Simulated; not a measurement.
# LiBa2OsO6, a composed functional: a self-consistent calculation at fixed positions

Program: an electronic-structure code (development build), plane waves with its own PAW datasets. The cell is strained, with displaced atoms. It was generated, and needn't be a real material.

## Input

Lengths are in Å, energies in eV and positions fractional. Keys for the starting density, mixing and convergence are left out.

```yaml
crystal:
  lattice:
    - [-0.022019, 4.051684, 4.041012]
    - [4.010204, -0.005009, 4.024002]
    - [3.992621, 4.017091, 0.012574]
  atoms:
    - { symbol: Li, position: [0.486939, 0.501055, 0.498192] }
    - { symbol: Ba, position: [0.262912, 0.24339, 0.237022] }
    - { symbol: Ba, position: [0.751042, 0.75113, 0.752122] }
    - { symbol: Os, position: [0.001361, 0.99523, 0.008751] }
    - { symbol: O, position: [0.776894, 0.199335, 0.246358] }
    - { symbol: O, position: [0.250497, 0.762898, 0.229952] }
    - { symbol: O, position: [0.22491, 0.783433, 0.774758] }
    - { symbol: O, position: [0.765561, 0.243645, 0.776337] }
    - { symbol: O, position: [0.228646, 0.242126, 0.772134] }
    - { symbol: O, position: [0.777217, 0.782275, 0.215937] }
kpoints:
  mp_grid: { grid: [4, 4, 4], shift: [0.0, 0.5, 0.5] }
magnetization:
  spin_polarized: false
scf:
  occupations: { method: fermi_dirac }
  lower_state_search: "off"
hamiltonian:
  pseudopotentials: { kind: paw }
  xc: { exchange: slater, correlation: lyp }
basis:
  ecutwfc: 420
```

## Result

- Free energy: -25932.0728 eV per cell, -2593.2073 eV per atom (its zero depends on the PAW datasets)
- Energy extrapolated to zero smearing: -25932.0032 eV per cell
- Valence electrons: 75
- k-points at the start of the run: 32
- Spin: not polarised

Electrons near each atom are the smooth valence density's integral over a sphere (radii in Å: Li 1.40, Ba 1.40, Os 1.40, O 0.95). The spheres may overlap, only waves up to 11 Å⁻¹ are summed, and the values aren't ionic charges.

| Atom | Electrons |
|---|---|
| Li 1 | 3.09 |
| Ba 2 | 7.38 |
| Ba 3 | 7.38 |
| Os 4 | 16.90 |
| O 5 | 5.76 |
| O 6 | 5.66 |
| O 7 | 5.73 |
| O 8 | 5.66 |
| O 9 | 5.66 |
| O 10 | 5.77 |

Long-wave Fourier components of the smooth valence density, as its integral over the cell times exp(-iG·r), in electrons:

| h k l | d, Å | Re | Im |
|---|---|---|---|
| 1 0 0 | 4.676 | 13.2 | -0.39 |
| 0 1 0 | 4.650 | 14.8 | 0.36 |
| 1 1 1 | 4.642 | 13.8 | -0.88 |
| 0 0 1 | 4.623 | 14.6 | -0.62 |
| 1 0 1 | 4.037 | 13.0 | -0.23 |
| 1 1 0 | 4.026 | 13.3 | 1.39 |
| 0 1 1 | 4.012 | 13.7 | -1.51 |
| 2 1 1 | 2.861 | 8.18 | 1.38 |
| 1 -1 0 | 2.860 | 8.51 | 0.70 |
| 1 0 -1 | 2.844 | 8.31 | -0.27 |
| 1 2 1 | 2.841 | 8.70 | 0.16 |
| 0 1 -1 | 2.840 | 7.98 | 2.54 |
| 1 1 2 | 2.832 | 8.21 | 1.14 |
| 2 0 1 | 2.444 | 6.35 | -0.72 |

This state isn't known to be the ground state.
